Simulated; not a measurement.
# Ag3Ca3As3, PBE: a self-consistent calculation at fixed positions

Program: an electronic-structure code (development build), plane waves with its own PAW datasets. The cell is disordered. It was generated, and needn't be a real material.

## Input

Lengths are in Å, energies in eV and positions fractional. Keys for the starting density, mixing and convergence are left out.

```yaml
crystal:
  lattice:
    - [5.946068, -0.174352, 0.584676]
    - [-0.991805, 5.689559, -1.035448]
    - [0.949163, 0.868991, 5.883453]
  atoms:
    - { symbol: Ag, position: [0.184867, 0.072871, 0.034765] }
    - { symbol: Ag, position: [0.916999, 0.026806, 0.560707] }
    - { symbol: Ag, position: [0.66724, 0.710228, 0.140314] }
    - { symbol: Ca, position: [0.727377, 0.219254, 0.21929] }
    - { symbol: Ca, position: [0.636494, 0.362246, 0.771184] }
    - { symbol: Ca, position: [0.266463, 0.462761, 0.546032] }
    - { symbol: As, position: [0.930826, 0.624611, 0.397791] }
    - { symbol: As, position: [0.312102, 0.898374, 0.365026] }
    - { symbol: As, position: [0.180309, 0.620685, 0.006317] }
kpoints:
  mp_grid: { grid: [3, 3, 3], shift: [0.0, 0.0, 0.5] }
magnetization:
  spin_polarized: false
scf:
  occupations: { method: fermi_dirac }
  lower_state_search: "off"
hamiltonian:
  pseudopotentials: { kind: paw }
  xc: pbe
basis:
  ecutwfc: 420
```

## Result

- Free energy: -42789.4368 eV per cell, -4754.3819 eV per atom (its zero depends on the PAW datasets)
- Energy extrapolated to zero smearing: -42789.3565 eV per cell
- Valence electrons: 132
- k-points at the start of the run: 14
- Spin: not polarised

Electrons near each atom are the smooth valence density's integral over a sphere (radii in Å: Ag 1.40, Ca 1.40, As 1.40). The spheres may overlap, only waves up to 11 Å⁻¹ are summed, and the values aren't ionic charges.

| Atom | Electrons |
|---|---|
| Ag 1 | 18.06 |
| Ag 2 | 18.17 |
| Ag 3 | 18.14 |
| Ca 4 | 8.66 |
| Ca 5 | 8.58 |
| Ca 6 | 8.62 |
| As 7 | 14.38 |
| As 8 | 14.24 |
| As 9 | 14.02 |

Long-wave Fourier components of the smooth valence density, as the integral over the cell of the density times exp(-iG·r), in electrons:

| h k l | d, Å | Re | Im |
|---|---|---|---|
| 0 0 1 | 5.834 | 0.14 | -26.4 |
| 0 1 0 | 5.732 | 7.51 | 16.2 |
| 1 0 0 | 5.666 | 18.1 | -4.93 |
| 1 0 1 | 4.667 | -9.97 | -8.87 |
| 1 -1 0 | 4.522 | 6.74 | -9.20 |
| 0 1 -1 | 4.102 | -25.4 | 5.43 |
| 0 1 1 | 4.076 | 15.3 | -2.39 |
| 1 -1 1 | 3.975 | -3.24 | 1.83 |
| 1 1 0 | 3.670 | 9.85 | -7.23 |
| 1 0 -1 | 3.648 | -13.1 | -13.0 |
| 1 1 1 | 3.344 | -23.3 | 1.65 |
| 1 -1 -1 | 3.274 | 12.4 | -11.4 |
| 0 0 2 | 2.917 | 23.5 | -10.9 |
| 1 1 -1 | 2.913 | 9.87 | -28.3 |

This state isn't known to be the ground state.
